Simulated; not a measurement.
# Ba2H2P2Ga2Ge8, a composed functional: a self-consistent calculation at fixed positions

Program: an electronic-structure code (development build), plane waves with its own PAW datasets. The cell is a stack of two films. It was generated, and needn't be a real material.

## Input

Lengths are in Å, energies in eV and positions fractional. Keys for the starting density, mixing and convergence are left out.

```yaml
crystal:
  lattice:
    - [6.307631, -0.016829, -0.20211]
    - [-0.716089, 3.944845, -0.046062]
    - [-0.562499, -0.314923, 16.648706]
  atoms:
    - { symbol: Ba, position: [0.747444, 0.453237, 0.141707] }
    - { symbol: Ba, position: [0.082847, 0.109033, 0.358869] }
    - { symbol: H, position: [0.725494, 0.965209, 0.0381] }
    - { symbol: H, position: [0.068504, 0.61533, 0.258839] }
    - { symbol: P, position: [0.230425, 0.19765, 0.090619] }
    - { symbol: P, position: [0.549259, 0.872652, 0.316468] }
    - { symbol: Ga, position: [0.284243, 0.72445, 0.188186] }
    - { symbol: Ga, position: [0.600479, 0.383496, 0.410671] }
    - { symbol: Ge, position: [0.458833, 0.937039, 0.546828] }
    - { symbol: Ge, position: [0.45619, 0.458103, 0.673101] }
    - { symbol: Ge, position: [0.454434, 0.934839, 0.812504] }
    - { symbol: Ge, position: [0.467322, 0.448402, 0.942081] }
    - { symbol: Ge, position: [0.961397, 0.444465, 0.499673] }
    - { symbol: Ge, position: [0.964171, 0.947637, 0.628042] }
    - { symbol: Ge, position: [0.965275, 0.447282, 0.764575] }
    - { symbol: Ge, position: [0.955276, 0.950945, 0.897444] }
kpoints:
  mp_grid: { grid: [3, 5, 1], shift: [0.5, 0.0, 0.5] }
magnetization:
  spin_polarized: false
scf:
  occupations: { method: fermi_dirac, width: 0.1134 }
  lower_state_search: "off"
hamiltonian:
  pseudopotentials: { kind: paw }
  xc: { exchange: r2scan, correlation: pbe }
basis:
  ecutwfc: 500
```

## Result

- Free energy: -55470.0000 eV per cell, -3466.8750 eV per atom (its zero depends on the PAW datasets)
- Energy extrapolated to zero smearing: -55469.8459 eV per cell
- Valence electrons: 170
- k-points at the start of the run: 8
- Spin: not polarised

Electrons near each atom are the smooth valence density's integral over a sphere (radii in Å: Ba 1.40, H 0.66, P 1.39, Ga 1.40, Ge 1.40). The spheres may overlap, only waves up to 11 Å⁻¹ are summed, and the values aren't ionic charges.

| Atom | Electrons |
|---|---|
| Ba 1 | 7.36 |
| Ba 2 | 7.40 |
| H 3 | 0.58 |
| H 4 | 0.67 |
| P 5 | 4.25 |
| P 6 | 4.42 |
| Ga 7 | 11.87 |
| Ga 8 | 11.87 |
| Ge 9 | 12.40 |
| Ge 10 | 12.40 |
| Ge 11 | 12.43 |
| Ge 12 | 12.31 |
| Ge 13 | 12.71 |
| Ge 14 | 12.40 |
| Ge 15 | 12.41 |
| Ge 16 | 12.32 |

Long-wave Fourier components of the smooth valence density, as its integral over the cell times exp(-iG·r), in electrons:

| h k l | d, Å | Re | Im |
|---|---|---|---|
| 0 0 1 | 16.614 | -15.5 | 24.0 |
| 0 0 2 | 8.307 | -0.57 | 3.20 |
| 1 0 0 | 6.191 | -8.03 | -3.70 |
| 1 0 -1 | 5.942 | -0.17 | -10.5 |
| 1 0 1 | 5.671 | -7.87 | -3.68 |
| 0 0 3 | 5.538 | -17.4 | 6.29 |
| 1 0 -2 | 5.143 | 6.56 | 12.1 |
| 1 0 2 | 4.803 | -11.6 | 7.79 |
| 1 0 -3 | 4.282 | -15.6 | 3.96 |
| 0 0 4 | 4.154 | -14.3 | 15.3 |
| 1 0 3 | 3.989 | 3.57 | 2.41 |
| 0 1 0 | 3.941 | -7.72 | 0.45 |
| 0 1 -1 | 3.866 | 0.60 | 0.12 |
| 0 1 1 | 3.803 | 2.03 | 14.1 |

This state isn't known to be the ground state.
